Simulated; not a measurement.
# MnCd15S16, PBEsol: a self-consistent calculation at fixed positions

Program: an electronic-structure code (development build), plane waves with its own PAW datasets. The cell is a crystal's, with a point defect. It was generated, and needn't be a real material.

## Input

Lengths are in Å, energies in eV and positions fractional. Keys for the starting density, mixing and convergence are left out.

```yaml
crystal:
  lattice:
    - [-5.8895403, 5.8895403, 5.8895403]
    - [5.8895403, -5.8895403, 5.8895403]
    - [5.8895403, 5.8895403, -5.8895403]
  atoms:
    - { symbol: Mn, position: [0.0, 0.0, 0.0], spin: 5.0 }
    - { symbol: Cd, position: [0.0, 0.25, 0.75] }
    - { symbol: Cd, position: [0.0, 0.5, 0.5] }
    - { symbol: Cd, position: [0.0, 0.75, 0.25] }
    - { symbol: Cd, position: [0.25, 0.0, 0.75] }
    - { symbol: Cd, position: [0.25, 0.25, 0.5] }
    - { symbol: Cd, position: [0.25, 0.5, 0.25] }
    - { symbol: Cd, position: [0.25, 0.75, 0.0] }
    - { symbol: Cd, position: [0.5, 0.0, 0.5] }
    - { symbol: Cd, position: [0.5, 0.25, 0.25] }
    - { symbol: Cd, position: [0.5, 0.5, 0.0] }
    - { symbol: Cd, position: [0.5, 0.75, 0.75] }
    - { symbol: Cd, position: [0.75, 0.0, 0.25] }
    - { symbol: Cd, position: [0.75, 0.25, 0.0] }
    - { symbol: Cd, position: [0.75, 0.5, 0.75] }
    - { symbol: Cd, position: [0.75, 0.75, 0.5] }
    - { symbol: S, position: [0.258469469, 0.258469469, 0.258469469] }
    - { symbol: S, position: [0.25, 0.5, 0.0] }
    - { symbol: S, position: [0.25, 0.75, 0.75] }
    - { symbol: S, position: [0.25, 0.0, 0.5] }
    - { symbol: S, position: [0.5, 0.25, 0.0] }
    - { symbol: S, position: [0.5, 0.5, 0.75] }
    - { symbol: S, position: [0.5, 0.75, 0.5] }
    - { symbol: S, position: [0.5, 0.0, 0.25] }
    - { symbol: S, position: [0.75, 0.25, 0.75] }
    - { symbol: S, position: [0.75, 0.5, 0.5] }
    - { symbol: S, position: [0.75, 0.75, 0.25] }
    - { symbol: S, position: [0.741530531, 0.0, 0.0] }
    - { symbol: S, position: [0.0, 0.25, 0.5] }
    - { symbol: S, position: [0.0, 0.5, 0.25] }
    - { symbol: S, position: [0.0, 0.741530531, 0.0] }
    - { symbol: S, position: [0.0, 0.0, 0.741530531] }
kpoints:
  mp_grid: { grid: [2, 2, 2], shift: [0.5, 0.5, 0.5] }
magnetization:
  spin_polarized: true
scf:
  occupations: { method: fermi_dirac }
hamiltonian:
  pseudopotentials: { kind: paw }
  xc: pbesol
basis:
  ecutwfc: 420
```

## Result

- Free energy: -140807.0641 eV per cell, -4400.2208 eV per atom (its zero depends on the PAW datasets)
- Energy extrapolated to zero smearing: -140807.0640 eV per cell
- Valence electrons: 411
- k-points at the start of the run: 2
- Spin: collinear

Electrons near each atom are the smooth valence density's integral over a sphere (radii in Å: Mn 1.40, Cd 1.40, S 1.32). The spheres may overlap, only waves up to 11 Å⁻¹ are summed, and the values aren't ionic charges. The spin moments are the program's own, from other spheres that don't overlap.

| Atom | Electrons | Spin moment, μB |
|---|---|---|
| Mn 1 | 13.72 | 4.37 |
| Cd 2 | 18.76 | 0.00 |
| Cd 3 | 18.75 | 0.00 |
| Cd 4 | 18.76 | 0.00 |
| Cd 5 | 18.76 | 0.00 |
| Cd 6 | 18.76 | 0.00 |
| Cd 7 | 18.76 | 0.00 |
| Cd 8 | 18.76 | 0.00 |
| Cd 9 | 18.75 | 0.00 |
| Cd 10 | 18.76 | 0.00 |
| Cd 11 | 18.75 | 0.00 |
| Cd 12 | 18.76 | 0.00 |
| Cd 13 | 18.76 | 0.00 |
| Cd 14 | 18.76 | 0.00 |
| Cd 15 | 18.76 | 0.00 |
| Cd 16 | 18.76 | 0.00 |
| S 17 | 5.32 | 0.02 |
| S 18 | 5.32 | 0.00 |
| S 19 | 5.32 | 0.00 |
| S 20 | 5.32 | 0.00 |
| S 21 | 5.32 | 0.00 |
| S 22 | 5.32 | 0.00 |
| S 23 | 5.32 | 0.00 |
| S 24 | 5.32 | 0.00 |
| S 25 | 5.32 | 0.00 |
| S 26 | 5.32 | 0.00 |
| S 27 | 5.32 | 0.00 |
| S 28 | 5.32 | 0.02 |
| S 29 | 5.32 | 0.00 |
| S 30 | 5.32 | 0.00 |
| S 31 | 5.32 | 0.02 |
| S 32 | 5.32 | 0.02 |

Long-wave Fourier components of the smooth valence density, as its integral over the cell times exp(-iG·r), in electrons:

| h k l | d, Å | Re | Im |
|---|---|---|---|
| 0 0 1 | 8.329 | -5.30 | 0.00 |
| 0 1 0 | 8.329 | -5.30 | 0.00 |
| 0 1 -1 | 8.329 | -5.30 | 0.00 |
| 1 0 0 | 8.329 | -5.30 | 0.00 |
| 1 0 -1 | 8.329 | -5.30 | 0.00 |
| 1 -1 0 | 8.329 | -5.30 | 0.00 |
| 1 1 -1 | 5.889 | -5.49 | 0.00 |
| 1 -1 1 | 5.889 | -5.49 | 0.00 |
| 1 -1 -1 | 5.889 | -5.49 | 0.00 |
| 0 1 1 | 4.809 | -4.64 | 0.46 |
| 0 1 -2 | 4.809 | -4.64 | 0.46 |
| 0 2 -1 | 4.809 | -4.64 | -0.46 |
| 1 0 1 | 4.809 | -4.64 | 0.46 |
| 1 0 -2 | 4.809 | -4.64 | 0.46 |

This state isn't known to be the ground state.
